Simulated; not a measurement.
# Ti3Ag, r2SCAN +U: a self-consistent calculation at fixed positions

Program: an electronic-structure code (development build), plane waves with its own PAW datasets. The cell is strained, with displaced atoms. It was generated, and needn't be a real material.

## Input

Lengths are in Å, energies in eV and positions fractional. Keys for the starting density, mixing and convergence are left out.

```yaml
crystal:
  lattice:
    - [4.157964, -0.020184, 0.034411]
    - [-0.020184, 4.196641, -0.011211]
    - [0.032463, -0.010577, 3.925148]
  atoms:
    - { symbol: Ti, position: [0.999256, 0.507416, 0.48287] }
    - { symbol: Ti, position: [0.500103, 0.998483, 0.497538] }
    - { symbol: Ag, position: [0.990763, 0.00873, 0.994624] }
    - { symbol: Ti, position: [0.504064, 0.503348, 0.003741] }
kpoints:
  mp_grid: { grid: [4, 4, 5], shift: [0.0, 0.0, 0.0] }
magnetization:
  spin_polarized: false
scf:
  occupations: { method: fermi_dirac }
  lower_state_search: "off"
hamiltonian:
  pseudopotentials: { kind: paw }
  xc: r2scan
  hubbard:
    projectors: all-electron-ortho-atomic
    sites: [{ species: Ti, l: d, u_eff: 1.04 }]
basis:
  ecutwfc: 500
```

## Result

- Free energy: -15113.4535 eV per cell, -3778.3634 eV per atom (its zero depends on the PAW datasets)
- Energy extrapolated to zero smearing: -15113.3532 eV per cell
- Valence electrons: 55
- k-points at the start of the run: 42
- Spin: not polarised

Electrons near each atom are the smooth valence density's integral over a sphere (radii in Å: Ti 1.40, Ag 1.40). The spheres may overlap, only waves up to 11 Å⁻¹ are summed, and the values aren't ionic charges.

| Atom | Electrons |
|---|---|
| Ti 1 | 10.84 |
| Ti 2 | 10.83 |
| Ag 3 | 18.38 |
| Ti 4 | 10.87 |

Eigenvalues of the Hubbard occupation matrices (for one spin):

- Ti 1 3d: 0.18 0.28 0.33 0.34 0.34
- Ti 2 3d: 0.18 0.28 0.32 0.34 0.34
- Ti 4 3d: 0.16 0.26 0.32 0.37 0.38

Long-wave Fourier components of the smooth valence density, as its integral over the cell times exp(-iG·r), in electrons:

| h k l | d, Å | Re | Im |
|---|---|---|---|
| 0 1 0 | 4.196 | 6.15 | -0.13 |
| 1 0 0 | 4.157 | 6.13 | 1.17 |
| 0 0 1 | 3.925 | 6.09 | -0.80 |
| 1 -1 0 | 2.968 | 5.36 | 1.09 |
| 1 1 0 | 2.939 | 5.40 | -0.07 |
| 1 0 1 | 2.878 | 5.28 | 0.80 |
| 0 1 -1 | 2.874 | 5.16 | -2.14 |
| 0 1 1 | 2.859 | 5.28 | 0.30 |
| 1 0 -1 | 2.831 | 5.28 | 0.88 |
| 1 -1 1 | 2.385 | 27.6 | 2.29 |
| 1 1 1 | 2.362 | 27.5 | 0.49 |
| 1 -1 -1 | 2.350 | 27.3 | 0.43 |
| 1 1 -1 | 2.344 | 27.2 | -1.32 |
| 0 2 0 | 2.098 | 23.9 | -1.57 |

This state isn't known to be the ground state.
